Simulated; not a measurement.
# Si2Mn2Tm, PBE: a self-consistent calculation at fixed positions

Program: an electronic-structure code (development build), plane waves with its own PAW datasets. The cell is a crystal's, with a point defect. It was generated, and needn't be a real material.

## Input

Lengths are in Å, energies in eV and positions fractional. Keys for the starting density, mixing and convergence are left out.

```yaml
crystal:
  lattice:
    - [0.010006, 3.92307, 0.014566]
    - [3.955364, 0.010006, -0.0075]
    - [1.992683, 1.947122, -5.178743]
  atoms:
    - { symbol: Si, position: [0.758085, 0.247794, 0.480883] }
    - { symbol: Mn, position: [0.252057, 0.712643, 0.509726], spin: 4.5, spin_axis: [0.83785, -0.53539, -0.1066] }
    - { symbol: Tm, position: [0.004437, 0.061328, 0.964052], spin: 2, spin_axis: [-0.91659, 0.02718, -0.39891] }
    - { symbol: Mn, position: [0.372419, 0.386148, 0.260772], spin: 4.5, spin_axis: [-0.53677, -0.11188, -0.83628] }
    - { symbol: Si, position: [0.589114, 0.628471, 0.740246] }
kpoints:
  mp_grid: { grid: [5, 5, 4], shift: [0.5, 0.0, 0.5] }
magnetization:
  noncollinear: true
  spin_orbit: false
scf:
  occupations: { method: methfessel_paxton, width: 0.0211 }
hamiltonian:
  pseudopotentials: { kind: paw }
  xc: pbe
basis:
  ecutwfc: 420
```

## Result

- Free energy: -21981.2920 eV per cell, -4396.2584 eV per atom (its zero depends on the PAW datasets)
- Energy extrapolated to zero smearing: -21981.2920 eV per cell
- Valence electrons: 61
- k-points at the start of the run: 100
- Spin: spinor wavefunctions
- Total spin moment of the cell: about (-1.5, -1.1, -2.2) μB

Electrons near each atom are the smooth valence density's integral over a sphere (radii in Å: Si 1.40, Mn 1.40, Tm 1.40). The spheres may overlap, only waves up to 11 Å⁻¹ are summed, and the values aren't ionic charges. The spin moments are the program's own, under a smooth weight round each atom that overlaps its neighbours', so an atom can show some of a neighbour's spin and they needn't add up to the total.

| Atom | Electrons | Spin moment (x, y, z), μB |
|---|---|---|
| Si 1 | 3.79 | -0.01, 0.00, -0.01 |
| Mn 2 | 15.02 | 0.90, -0.76, -0.06 |
| Tm 3 | 20.87 | -0.86, -0.36, -1.01 |
| Mn 4 | 14.94 | -1.48, 0.06, -1.05 |
| Si 5 | 3.89 | 0.02, -0.01, 0.00 |

Long-wave Fourier components of the smooth valence density, as its integral over the cell times exp(-iG·r), in electrons:

| h k l | d, Å | Re | Im |
|---|---|---|---|
| 0 0 1 | 5.182 | 2.48 | -5.53 |
| 0 1 1 | 3.700 | 10.8 | -4.59 |
| 0 1 0 | 3.691 | 3.46 | -3.36 |
| 1 0 0 | 3.678 | 7.80 | -17.9 |
| 1 0 1 | 3.660 | 9.52 | 20.5 |
| 1 1 1 | 2.792 | 14.8 | -5.43 |
| 1 -1 0 | 2.778 | 14.3 | 8.88 |
| 0 1 2 | 2.607 | 22.0 | 14.4 |
| 1 0 -1 | 2.602 | 21.0 | -0.35 |
| 0 1 -1 | 2.597 | 21.8 | -22.8 |
| 0 0 2 | 2.591 | 12.8 | 6.53 |
| 1 0 2 | 2.583 | 19.6 | 2.75 |
| 1 1 0 | 2.461 | 22.5 | 4.93 |
| 1 -1 -1 | 2.457 | 21.7 | 8.38 |

A later search on this cell and these settings reached a state 1.0 meV per atom lower, so the state above isn't the ground state. An open f shell has many self-consistent states, and a run often ends in a higher one.
